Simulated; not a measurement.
# Sr4Zn2N4, r2SCAN: a self-consistent calculation at fixed positions

Program: an electronic-structure code (development build), plane waves with its own PAW datasets. The cell is a known structure type with other elements put in, at an estimated volume, with no exact symmetry. It was generated, and needn't be a real material.

## Input

Lengths are in Å, energies in eV and positions fractional. Keys for the starting density, mixing and convergence are left out.

```yaml
crystal:
  lattice:
    - [-0.03396293, 7.80946698, 0.01241739]
    - [3.98167833, -0.01698147, -0.01179959]
    - [2.00213667, 1.93346421, -6.58189022]
  atoms:
    - { symbol: Sr, position: [0.161014, 0.347015, 0.321796] }
    - { symbol: Sr, position: [0.673473, 0.363485, 0.305199] }
    - { symbol: Sr, position: [0.334813, 0.659651, 0.685352] }
    - { symbol: Sr, position: [0.829183, 0.638442, 0.699116] }
    - { symbol: Zn, position: [0.993765, 0.00625, 0.004384] }
    - { symbol: Zn, position: [0.497369, 0.01659, 0.966348] }
    - { symbol: "N", position: [0.080499, 0.130876, 0.680721] }
    - { symbol: "N", position: [0.57786, 0.141715, 0.703282] }
    - { symbol: "N", position: [0.432872, 0.891577, 0.297384] }
    - { symbol: "N", position: [0.926893, 0.860953, 0.286901] }
kpoints:
  mp_grid: { grid: [3, 5, 3], shift: [0.0, 0.5, 0.5] }
magnetization:
  spin_polarized: false
scf:
  occupations: { method: cold, width: 0.1438 }
  lower_state_search: "off"
hamiltonian:
  pseudopotentials: { kind: paw }
  xc: r2scan
basis:
  ecutwfc: 500
```

## Result

- Free energy: -22416.6877 eV per cell, -2241.6688 eV per atom (its zero depends on the PAW datasets)
- Energy extrapolated to zero smearing: -22416.6877 eV per cell
- Valence electrons: 84
- k-points at the start of the run: 23
- Spin: not polarised

Electrons near each atom are the smooth valence density's integral over a sphere (radii in Å: Sr 1.40, Zn 1.40, N 1.02). The spheres may overlap, only waves up to 11 Å⁻¹ are summed, and the values aren't ionic charges.

| Atom | Electrons |
|---|---|
| Sr 1 | 8.10 |
| Sr 2 | 8.06 |
| Sr 3 | 8.08 |
| Sr 4 | 8.03 |
| Zn 5 | 11.54 |
| Zn 6 | 11.79 |
| N 7 | 4.66 |
| N 8 | 4.84 |
| N 9 | 4.61 |
| N 10 | 4.72 |

Long-wave Fourier components of the smooth valence density, as the integral over the cell of the density times exp(-iG·r), in electrons:

| h k l | d, Å | Re | Im |
|---|---|---|---|
| 1 0 0 | 7.493 | 0.17 | 0.78 |
| 0 0 1 | 6.579 | 3.38 | 1.83 |
| 1 0 1 | 5.824 | 0.19 | -1.46 |
| 1 0 -1 | 4.371 | -0.54 | 4.40 |
| 0 1 1 | 3.817 | 14.6 | 0.91 |
| 0 1 0 | 3.805 | 16.0 | -1.68 |
| 2 0 0 | 3.747 | 16.6 | 0.41 |
| 2 0 1 | 3.740 | 14.0 | 2.90 |
| 1 -1 0 | 3.524 | -0.41 | -1.51 |
| 1 1 1 | 3.505 | 0.36 | 0.69 |
| 1 0 2 | 3.383 | 0.97 | -5.97 |
| 1 -1 -1 | 3.306 | -0.03 | 1.35 |
| 0 0 2 | 3.289 | -10.8 | 2.41 |
| 1 1 0 | 3.274 | -0.61 | -0.62 |

This state isn't known to be the ground state.
